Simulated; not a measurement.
# HoCr3, r2SCAN0: a self-consistent calculation at fixed positions

Program: an electronic-structure code (development build), plane waves with its own PAW datasets. The cell is a known structure type with other elements put in, at an estimated volume. It was generated, and needn't be a real material.

## Input

Lengths are in Å, energies in eV and positions fractional. Keys for the starting density, mixing and convergence are left out.

```yaml
crystal:
  lattice:
    - [3.883234, 0.0, 0.0]
    - [0.0, 3.883234, 0.0]
    - [0.0, 0.0, 3.883234]
  atoms:
    - { symbol: Ho, position: [0.0, 0.0, 0.0] }
    - { symbol: Cr, position: [0.0, 0.5, 0.5] }
    - { symbol: Cr, position: [0.5, 0.0, 0.5] }
    - { symbol: Cr, position: [0.5, 0.5, 0.0] }
kpoints:
  mp_grid: { grid: [3, 3, 3], shift: [0, 0, 0] }
magnetization:
  spin_polarized: false
scf:
  occupations: { method: fermi_dirac }
hamiltonian:
  pseudopotentials: { kind: paw }
  xc: r2scan0
basis:
  ecutwfc: 500
```

## Result

The hybrid ran on the mesh above. Its free energy and density were then corrected to a 5×5×5 mesh, by adding the change that an r2SCAN run showed between the two meshes.

- Free energy: -21455.9132 eV per cell, -5363.9783 eV per atom (its zero depends on the PAW datasets)
- Valence electrons: 63
- Spin: not polarised

Electrons near each atom are the smooth valence density's integral over a sphere (radii in Å: Ho 1.40, Cr 1.40). The spheres may overlap, only waves up to 11 Å⁻¹ are summed, and the values aren't ionic charges.

| Atom | Electrons |
|---|---|
| Ho 1 | 19.39 |
| Cr 2 | 13.53 |
| Cr 3 | 13.54 |
| Cr 4 | 13.55 |

Long-wave Fourier components of the smooth valence density, as its integral over the cell times exp(-iG·r), in electrons:

| h k l | d, Å | Re | Im |
|---|---|---|---|
| 0 0 1 | 3.883 | 4.94 | 0.00 |
| 0 1 0 | 3.883 | 4.89 | 0.00 |
| 1 0 0 | 3.883 | 4.86 | 0.00 |
| 0 1 1 | 2.746 | 3.79 | 0.00 |
| 0 1 -1 | 2.746 | 3.80 | 0.00 |
| 1 0 1 | 2.746 | 3.73 | 0.00 |
| 1 0 -1 | 2.746 | 3.87 | 0.00 |
| 1 1 0 | 2.746 | 3.80 | 0.00 |
| 1 -1 0 | 2.746 | 3.77 | 0.00 |
| 1 1 1 | 2.242 | 32.4 | 0.00 |
| 1 1 -1 | 2.242 | 32.6 | 0.00 |
| 1 -1 1 | 2.242 | 32.5 | 0.00 |
| 1 -1 -1 | 2.242 | 32.5 | 0.00 |
| 0 0 2 | 1.942 | 27.9 | 0.00 |

A later search on this cell and these settings reached a state 59 meV per atom lower, so the state above isn't the ground state.
